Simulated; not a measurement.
# TeTh, PBE: a self-consistent calculation at fixed positions

Program: an electronic-structure code (development build), plane waves with its own PAW datasets. The cell is a known structure type with other elements put in, at an estimated volume. It was generated, and needn't be a real material.

## Input

Lengths are in Å, energies in eV and positions fractional. Keys for the starting density, mixing and convergence are left out.

```yaml
crystal:
  lattice:
    - [0.0, 3.060234, 3.060234]
    - [3.060234, 0.0, 3.060234]
    - [3.060234, 3.060234, 0.0]
  atoms:
    - { symbol: Te, position: [0.0, 0.0, 0.0] }
    - { symbol: Th, position: [0.5, 0.5, 0.5] }
kpoints:
  mp_grid: { grid: [5, 5, 5], shift: [0.0, 0.0, 0.0] }
magnetization:
  spin_polarized: false
scf:
  occupations: { method: gaussian, width: 0.196 }
  lower_state_search: "off"
hamiltonian:
  pseudopotentials: { kind: paw }
  xc: pbe
basis:
  ecutwfc: 420
```

## Result

- Free energy: -20215.4777 eV per cell, -10107.7389 eV per atom (its zero depends on the PAW datasets)
- Energy extrapolated to zero smearing: -20215.4556 eV per cell
- Valence electrons: 28
- k-points at the start of the run: 10
- Spin: not polarised

Electrons near each atom are the smooth valence density's integral over a sphere (radii in Å: Te 1.40, Th 1.40). The spheres may overlap, only waves up to 11 Å⁻¹ are summed, and the values aren't ionic charges.

| Atom | Electrons |
|---|---|
| Te 1 | 14.43 |
| Th 2 | 8.65 |

Long-wave Fourier components of the smooth valence density, as the integral over the cell of the density times exp(-iG·r), in electrons:

| h k l | d, Å | Re | Im |
|---|---|---|---|
| 0 0 1 | 3.534 | 5.59 | 0.00 |
| 0 1 0 | 3.534 | 5.59 | 0.00 |
| 1 0 0 | 3.534 | 5.59 | 0.00 |
| 1 1 1 | 3.534 | 5.59 | 0.00 |
| 0 1 1 | 3.060 | 13.5 | 0.00 |
| 1 0 1 | 3.060 | 13.5 | 0.00 |
| 1 1 0 | 3.060 | 13.5 | 0.00 |
| 0 1 -1 | 2.164 | 8.15 | 0.00 |
| 1 0 -1 | 2.164 | 8.15 | 0.00 |
| 1 1 2 | 2.164 | 8.15 | 0.00 |
| 1 2 1 | 2.164 | 8.15 | 0.00 |
| 1 -1 0 | 2.164 | 8.15 | 0.00 |
| 2 1 1 | 2.164 | 8.15 | 0.00 |
| 0 1 2 | 1.845 | 4.65 | 0.00 |

This state isn't known to be the ground state.
